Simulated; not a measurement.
# Rb2FeO2, r2SCAN: a self-consistent calculation at fixed positions

Program: an electronic-structure code (development build), plane waves with its own PAW datasets. The cell is a known structure type with other elements put in, at an estimated volume. It was generated, and needn't be a real material.

## Input

Lengths are in Å, energies in eV and positions fractional. Keys for the starting density, mixing and convergence are left out.

```yaml
crystal:
  lattice:
    - [0.0, 4.19278399, 0.0]
    - [4.19278399, 0.0, 0.0]
    - [2.0963925, 2.0963925, -6.80892552]
  atoms:
    - { symbol: Rb, position: [0.6574, 0.6574, 0.6852] }
    - { symbol: Rb, position: [0.3426, 0.3426, 0.3148] }
    - { symbol: Fe, position: [0.0, 0.0, 0.0] }
    - { symbol: O, position: [0.8686, 0.8686, 0.2628] }
    - { symbol: O, position: [0.1314, 0.1314, 0.7372] }
kpoints:
  mp_grid: { grid: [5, 5, 3], shift: [0.5, 0.5, 0.5] }
magnetization:
  spin_polarized: false
scf:
  occupations: { method: cold, width: 0.0662 }
  lower_state_search: "off"
hamiltonian:
  pseudopotentials: { kind: paw }
  xc: r2scan
basis:
  ecutwfc: 500
```

## Result

- Free energy: -12178.2521 eV per cell, -2435.6504 eV per atom (its zero depends on the PAW datasets)
- Energy extrapolated to zero smearing: -12178.2521 eV per cell
- Valence electrons: 46
- k-points at the start of the run: 24
- Spin: not polarised

Electrons near each atom are the smooth valence density's integral over a sphere (radii in Å: Rb 1.40, Fe 1.40, O 0.95). The spheres may overlap, only waves up to 11 Å⁻¹ are summed, and the values aren't ionic charges.

| Atom | Electrons |
|---|---|
| Rb 1 | 7.47 |
| Rb 2 | 7.47 |
| Fe 3 | 16.16 |
| O 4 | 5.59 |
| O 5 | 5.59 |

Long-wave Fourier components of the smooth valence density, as its integral over the cell times exp(-iG·r), in electrons:

| h k l | d, Å | Re | Im |
|---|---|---|---|
| 0 0 1 | 6.809 | 8.06 | 0.00 |
| 0 1 0 | 4.007 | 13.9 | 0.00 |
| 1 0 0 | 4.007 | 13.9 | 0.00 |
| 0 1 1 | 4.007 | 13.9 | 0.00 |
| 1 0 1 | 4.007 | 13.9 | 0.00 |
| 0 0 2 | 3.405 | -4.06 | 0.00 |
| 0 1 -1 | 3.080 | 12.8 | 0.00 |
| 1 0 -1 | 3.080 | 12.8 | 0.00 |
| 0 1 2 | 3.080 | 12.8 | 0.00 |
| 1 0 2 | 3.080 | 12.8 | 0.00 |
| 1 -1 0 | 2.965 | 28.4 | 0.00 |
| 1 1 1 | 2.965 | 28.4 | 0.00 |
| 1 1 0 | 2.718 | 6.94 | 0.00 |
| 1 1 2 | 2.718 | 6.94 | 0.00 |

This state isn't known to be the ground state.
